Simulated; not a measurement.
# Co5LaSr2H2I2, r2SCAN: a self-consistent calculation at fixed positions

Program: an electronic-structure code (development build), plane waves with its own PAW datasets. The cell is a stack of two films. It was generated, and needn't be a real material.

## Input

Lengths are in Å, energies in eV and positions fractional. Keys for the starting density, mixing and convergence are left out.

```yaml
crystal:
  lattice:
    - [4.033343, -0.116123, 0.045751]
    - [-0.13198, 4.836796, 0.023481]
    - [0.151024, 0.068199, 13.949612]
  atoms:
    - { symbol: Co, position: [0.479423, 0.697284, 0.056254] }
    - { symbol: Co, position: [0.447531, 0.199561, 0.172972] }
    - { symbol: La, position: [0.460905, 0.66921, 0.279812] }
    - { symbol: Co, position: [0.962496, 0.952384, 0.114592] }
    - { symbol: Co, position: [0.947851, 0.189781, 0.27362] }
    - { symbol: Co, position: [0.959605, 0.431262, 0.111277] }
    - { symbol: Sr, position: [0.325421, 0.9578, 0.782881] }
    - { symbol: Sr, position: [0.805228, 0.449048, 0.54762] }
    - { symbol: H, position: [0.321261, 0.446108, 0.658157] }
    - { symbol: H, position: [0.780457, 0.961577, 0.667101] }
    - { symbol: I, position: [0.302508, 0.920773, 0.484557] }
    - { symbol: I, position: [0.831404, 0.468225, 0.849057] }
kpoints:
  mp_grid: { grid: [5, 4, 2], shift: [0.5, 0.0, 0.5] }
magnetization:
  spin_polarized: false
scf:
  occupations: { method: fermi_dirac, width: 0.0204 }
  lower_state_search: "off"
hamiltonian:
  pseudopotentials: { kind: paw }
  xc: r2scan
basis:
  ecutwfc: 500
```

## Result

- Free energy: -54119.4188 eV per cell, -4509.9516 eV per atom (its zero depends on the PAW datasets)
- Energy extrapolated to zero smearing: -54119.4026 eV per cell
- Valence electrons: 152
- k-points at the start of the run: 20
- Spin: not polarised

Electrons near each atom are the smooth valence density's integral over a sphere (radii in Å: Co 1.39, La 1.40, Sr 1.40, H 0.66, I 1.40). The spheres may overlap, only waves up to 11 Å⁻¹ are summed, and the values aren't ionic charges.

| Atom | Electrons |
|---|---|
| Co 1 | 16.31 |
| Co 2 | 16.77 |
| La 3 | 8.26 |
| Co 4 | 16.67 |
| Co 5 | 16.53 |
| Co 6 | 16.65 |
| Sr 7 | 7.98 |
| Sr 8 | 8.00 |
| H 9 | 0.62 |
| H 10 | 0.63 |
| I 11 | 15.22 |
| I 12 | 15.17 |

Long-wave Fourier components of the smooth valence density, as its integral over the cell times exp(-iG·r), in electrons:

| h k l | d, Å | Re | Im |
|---|---|---|---|
| 0 0 1 | 13.946 | 29.5 | -43.5 |
| 0 0 2 | 6.973 | -7.37 | -33.2 |
| 0 1 0 | 4.831 | 1.26 | -6.44 |
| 0 0 3 | 4.649 | -45.0 | -17.0 |
| 0 1 1 | 4.580 | -28.8 | -12.0 |
| 0 1 -1 | 4.550 | 0.78 | 13.1 |
| 1 0 0 | 4.028 | 8.86 | 3.09 |
| 0 1 2 | 3.991 | -6.96 | 24.0 |
| 0 1 -2 | 3.951 | -1.67 | 33.5 |
| 1 0 1 | 3.893 | 2.05 | 6.46 |
| 1 0 -1 | 3.847 | 9.01 | 18.0 |
| 1 0 2 | 3.522 | -9.86 | -8.09 |
| 0 0 4 | 3.487 | -7.37 | -29.8 |
| 1 0 -2 | 3.454 | -6.55 | -4.39 |

This state isn't known to be the ground state.
